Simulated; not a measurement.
# PLi3Cl3, PBE: a self-consistent calculation at fixed positions

Program: an electronic-structure code (development build), plane waves with its own PAW datasets. The cell is a known structure type with other elements put in, at an estimated volume. It was generated, and needn't be a real material.

## Input

Lengths are in Å, energies in eV and positions fractional. Keys for the starting density, mixing and convergence are left out.

```yaml
crystal:
  lattice:
    - [5.245267, 0.0, 0.0]
    - [0.0, 5.245267, 0.0]
    - [0.0, 0.0, 5.245267]
  atoms:
    - { symbol: P, position: [0.0, 0.0, 0.0] }
    - { symbol: Li, position: [0.5, 0.0, 0.0] }
    - { symbol: Li, position: [0.0, 0.5, 0.0] }
    - { symbol: Li, position: [0.0, 0.0, 0.5] }
    - { symbol: Cl, position: [0.0, 0.5, 0.5] }
    - { symbol: Cl, position: [0.5, 0.0, 0.5] }
    - { symbol: Cl, position: [0.5, 0.5, 0.0] }
kpoints:
  mp_grid: { grid: [4, 4, 4], shift: [0.5, 0.5, 0.5] }
magnetization:
  spin_polarized: false
scf:
  occupations: { method: fermi_dirac }
  lower_state_search: "off"
hamiltonian:
  pseudopotentials: { kind: paw }
  xc: pbe
basis:
  ecutwfc: 420
```

## Result

- Free energy: -4613.3629 eV per cell, -659.0518 eV per atom (its zero depends on the PAW datasets)
- Energy extrapolated to zero smearing: -4613.2409 eV per cell
- Valence electrons: 35
- k-points at the start of the run: 4
- Spin: not polarised

Electrons near each atom are the smooth valence density's integral over a sphere (radii in Å: P 1.39, Li 1.40, Cl 1.28). The spheres may overlap, only waves up to 11 Å⁻¹ are summed, and the values aren't ionic charges.

| Atom | Electrons |
|---|---|
| P 1 | 3.98 |
| Li 2 | 2.63 |
| Li 3 | 2.63 |
| Li 4 | 2.63 |
| Cl 5 | 6.12 |
| Cl 6 | 6.12 |
| Cl 7 | 6.12 |

Long-wave Fourier components of the smooth valence density, as its integral over the cell times exp(-iG·r), in electrons:

| h k l | d, Å | Re | Im |
|---|---|---|---|
| 0 0 1 | 5.245 | 0.06 | 0.00 |
| 0 1 0 | 5.245 | 0.06 | 0.00 |
| 1 0 0 | 5.245 | 0.06 | 0.00 |
| 0 1 1 | 3.709 | -3.96 | 0.00 |
| 0 1 -1 | 3.709 | -3.96 | 0.00 |
| 1 0 1 | 3.709 | -3.96 | 0.00 |
| 1 0 -1 | 3.709 | -3.96 | 0.00 |
| 1 1 0 | 3.709 | -3.96 | 0.00 |
| 1 -1 0 | 3.709 | -3.96 | 0.00 |
| 1 1 1 | 3.028 | 6.88 | 0.00 |
| 1 1 -1 | 3.028 | 6.88 | 0.00 |
| 1 -1 1 | 3.028 | 6.88 | 0.00 |
| 1 -1 -1 | 3.028 | 6.88 | 0.00 |
| 0 0 2 | 2.623 | 14.6 | 0.00 |

This state isn't known to be the ground state.
